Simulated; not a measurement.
# TlLu, LDA: a self-consistent calculation at fixed positions

Program: an electronic-structure code (development build), plane waves with its own PAW datasets. The cell is a known structure type with other elements put in, then strained and with its atoms displaced. It was generated, and needn't be a real material.

## Input

Lengths are in Å, energies in eV and positions fractional. Keys for the starting density, mixing and convergence are left out.

```yaml
crystal:
  lattice:
    - [3.677561, 0.125239, -0.046667]
    - [0.125239, 3.731647, 0.001256]
    - [-0.046667, 0.001256, 3.665973]
  atoms:
    - { symbol: Tl, position: [0.022222, 0.055834, 0.98074] }
    - { symbol: Lu, position: [0.520546, 0.436539, 0.552833] }
kpoints:
  mp_grid: { grid: [5, 5, 5], shift: [0.0, 0.0, 0.5] }
magnetization:
  spin_polarized: false
scf:
  occupations: { method: fermi_dirac, width: 0.0297 }
  lower_state_search: "off"
hamiltonian:
  pseudopotentials: { kind: paw }
  xc: lda
basis:
  ecutwfc: 420
```

## Result

- Free energy: -25639.8281 eV per cell, -12819.9141 eV per atom (its zero depends on the PAW datasets)
- Energy extrapolated to zero smearing: -25639.8262 eV per cell
- Valence electrons: 38
- k-points at the start of the run: 63
- Spin: not polarised

Electrons near each atom are the smooth valence density's integral over a sphere (radii in Å: Tl 1.40, Lu 1.40). The spheres may overlap, only waves up to 11 Å⁻¹ are summed, and the values aren't ionic charges.

| Atom | Electrons |
|---|---|
| Tl 1 | 11.53 |
| Lu 2 | 22.94 |

Long-wave Fourier components of the smooth valence density, as its integral over the cell times exp(-iG·r), in electrons:

| h k l | d, Å | Re | Im |
|---|---|---|---|
| 0 1 0 | 3.725 | -9.69 | -10.4 |
| 1 0 0 | 3.670 | -10.6 | 1.29 |
| 0 0 1 | 3.665 | -9.64 | 7.24 |
| 1 1 0 | 2.708 | 20.9 | 1.42 |
| 1 0 -1 | 2.627 | 21.1 | 1.67 |
| 0 1 1 | 2.615 | 21.3 | -0.27 |
| 0 1 -1 | 2.610 | 16.8 | 7.82 |
| 1 0 1 | 2.561 | 19.5 | -6.96 |
| 1 -1 0 | 2.530 | 18.6 | -6.55 |
| 1 1 -1 | 2.196 | -7.77 | -10.3 |
| 1 1 1 | 2.160 | -9.54 | -0.69 |
| 1 -1 -1 | 2.101 | -8.93 | 2.95 |
| 1 -1 1 | 2.064 | -4.79 | 11.1 |
| 0 2 0 | 1.863 | 10.6 | 6.26 |

This state isn't known to be the ground state.
